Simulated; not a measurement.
# In8Eu2, PBE: a self-consistent calculation at fixed positions

Program: an electronic-structure code (development build), plane waves with its own PAW datasets. The cell is strained, with displaced atoms. It was generated, and needn't be a real material.

## Input

Lengths are in Å, energies in eV and positions fractional. Keys for the starting density, mixing and convergence are left out.

```yaml
crystal:
  lattice:
    - [0.013762, 5.268677, 0.062959]
    - [5.859821, -2.618242, -0.040839]
    - [-1.812284, 2.518522, -9.102834]
  atoms:
    - { symbol: In, position: [0.109873, 0.948814, 0.660051] }
    - { symbol: In, position: [0.784702, 0.972773, 0.366424] }
    - { symbol: In, position: [0.397266, 0.284725, 0.410136] }
    - { symbol: In, position: [0.544656, 0.73226, 0.574567] }
    - { symbol: In, position: [0.397594, 0.749028, 0.886208] }
    - { symbol: In, position: [0.490048, 0.245557, 0.103671] }
    - { symbol: Eu, position: [0.139551, 0.637386, 0.307037] }
    - { symbol: Eu, position: [0.942164, 0.398659, 0.697485] }
    - { symbol: In, position: [0.15623, 0.239151, 0.946799] }
    - { symbol: In, position: [0.89158, 0.765435, 0.090943] }
kpoints:
  mp_grid: { grid: [4, 3, 2], shift: [0.5, 0.5, 0.5] }
magnetization:
  spin_polarized: true
scf:
  occupations: { method: fermi_dirac }
hamiltonian:
  pseudopotentials: { kind: paw }
  xc: pbe
basis:
  ecutwfc: 420
```

## Result

- Free energy: -62316.5812 eV per cell, -6231.6581 eV per atom (its zero depends on the PAW datasets)
- Energy extrapolated to zero smearing: -62316.4658 eV per cell
- Valence electrons: 138
- k-points at the start of the run: 12
- Spin: collinear
- Total spin moment of the cell: about 14.1 μB

Electrons near each atom are the smooth valence density's integral over a sphere (radii in Å: In 1.40, Eu 1.40). The spheres may overlap, only waves up to 11 Å⁻¹ are summed, and the values aren't ionic charges. The spin moments are the program's own, from other spheres that don't overlap.

| Atom | Electrons | Spin moment, μB |
|---|---|---|
| In 1 | 11.49 | 0.00 |
| In 2 | 11.61 | 0.00 |
| In 3 | 11.51 | -0.01 |
| In 4 | 11.66 | -0.01 |
| In 5 | 11.44 | 0.00 |
| In 6 | 11.52 | 0.00 |
| Eu 7 | 14.80 | 6.81 |
| Eu 8 | 14.81 | 6.79 |
| In 9 | 11.51 | 0.00 |
| In 10 | 11.50 | 0.01 |

Long-wave Fourier components of the smooth valence density, as its integral over the cell times exp(-iG·r), in electrons:

| h k l | d, Å | Re | Im |
|---|---|---|---|
| 0 0 1 | 9.135 | -5.85 | -1.63 |
| 0 1 0 | 5.755 | -0.84 | 7.83 |
| 0 1 -1 | 5.360 | -2.32 | -5.03 |
| 1 0 0 | 4.755 | 7.98 | -14.1 |
| 1 -1 1 | 4.700 | -10.6 | -14.4 |
| 0 0 2 | 4.568 | 1.19 | -0.21 |
| 1 -1 0 | 4.567 | 5.50 | 3.12 |
| 1 0 1 | 4.522 | 5.21 | 0.92 |
| 0 1 1 | 4.493 | 0.24 | -6.96 |
| 0 1 -2 | 3.972 | 5.56 | -5.88 |
| 1 0 -1 | 3.968 | -3.38 | -12.1 |
| 1 -1 2 | 3.877 | 2.26 | -3.13 |
| 1 -1 -1 | 3.661 | 14.8 | -2.96 |
| 1 0 2 | 3.591 | -5.97 | -7.39 |

This state isn't known to be the ground state.
